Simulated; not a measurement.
# Fe10Ge6, revPBE: a self-consistent calculation at fixed positions

Program: an electronic-structure code (development build), plane waves with its own PAW datasets. The cell is a known structure type with other elements put in, then strained and with its atoms displaced. It was generated, and needn't be a real material.

## Input

Lengths are in Å, energies in eV and positions fractional. Keys for the starting density, mixing and convergence are left out.

```yaml
crystal:
  lattice:
    - [6.803478, 0.130101, -0.104741]
    - [-3.289068, 5.941783, -0.147415]
    - [-0.073064, -0.160923, 4.794422]
  atoms:
    - { symbol: Fe, position: [0.323742, 0.656064, 0.000891] }
    - { symbol: Fe, position: [0.676383, 0.3341, 0.493834] }
    - { symbol: Fe, position: [0.667582, 0.325446, 0.011841] }
    - { symbol: Fe, position: [0.337207, 0.660452, 0.493565] }
    - { symbol: Fe, position: [0.234573, 0.996939, 0.25154] }
    - { symbol: Fe, position: [0.240407, 0.241904, 0.763584] }
    - { symbol: Fe, position: [0.992527, 0.232192, 0.254236] }
    - { symbol: Fe, position: [0.770222, 0.008903, 0.743588] }
    - { symbol: Fe, position: [0.773037, 0.771959, 0.252184] }
    - { symbol: Fe, position: [0.003545, 0.777128, 0.75819] }
    - { symbol: Ge, position: [0.59461, 0.998766, 0.241132] }
    - { symbol: Ge, position: [0.600354, 0.601703, 0.746703] }
    - { symbol: Ge, position: [0.00056, 0.60042, 0.24156] }
    - { symbol: Ge, position: [0.407952, 0.001458, 0.752184] }
    - { symbol: Ge, position: [0.409685, 0.406132, 0.264002] }
    - { symbol: Ge, position: [0.99711, 0.397123, 0.740745] }
kpoints:
  mp_grid: { grid: [3, 3, 4], shift: [0.0, 0.5, 0.5] }
magnetization:
  spin_polarized: false
scf:
  occupations: { method: methfessel_paxton, width: 0.2794 }
  lower_state_search: "off"
hamiltonian:
  pseudopotentials: { kind: paw }
  xc: revpbe
basis:
  ecutwfc: 420
```

## Result

- Free energy: -70629.8802 eV per cell, -4414.3675 eV per atom (its zero depends on the PAW datasets)
- Energy extrapolated to zero smearing: -70629.8704 eV per cell
- Valence electrons: 244
- k-points at the start of the run: 18
- Spin: not polarised

Electrons near each atom are the smooth valence density's integral over a sphere (radii in Å: Fe 1.40, Ge 1.40). The spheres may overlap, only waves up to 11 Å⁻¹ are summed, and the values aren't ionic charges.

| Atom | Electrons |
|---|---|
| Fe 1 | 16.33 |
| Fe 2 | 16.40 |
| Fe 3 | 16.38 |
| Fe 4 | 16.38 |
| Fe 5 | 15.79 |
| Fe 6 | 15.79 |
| Fe 7 | 15.78 |
| Fe 8 | 15.82 |
| Fe 9 | 15.82 |
| Fe 10 | 15.74 |
| Ge 11 | 13.65 |
| Ge 12 | 13.58 |
| Ge 13 | 13.63 |
| Ge 14 | 13.57 |
| Ge 15 | 13.66 |
| Ge 16 | 13.65 |

Long-wave Fourier components of the smooth valence density, as its integral over the cell times exp(-iG·r), in electrons:

| h k l | d, Å | Re | Im |
|---|---|---|---|
| 1 0 0 | 6.008 | -8.90 | 1.42 |
| 0 1 0 | 5.994 | -9.41 | -1.57 |
| 1 -1 0 | 5.823 | -11.1 | 1.50 |
| 0 0 1 | 4.785 | 0.11 | -2.24 |
| 0 1 -1 | 3.866 | 0.64 | -0.63 |
| 1 0 -1 | 3.854 | -0.28 | -2.53 |
| 1 -1 1 | 3.710 | -3.35 | -0.19 |
| 1 -1 -1 | 3.684 | 0.48 | -4.04 |
| 1 0 1 | 3.641 | 2.08 | -1.41 |
| 0 1 1 | 3.625 | 2.43 | 1.34 |
| 1 1 0 | 3.501 | 6.60 | 2.88 |
| 2 -1 0 | 3.399 | 3.17 | -1.93 |
| 1 -2 0 | 3.391 | 0.81 | -5.91 |
| 2 0 0 | 3.004 | -13.0 | 3.22 |

This state isn't known to be the ground state.
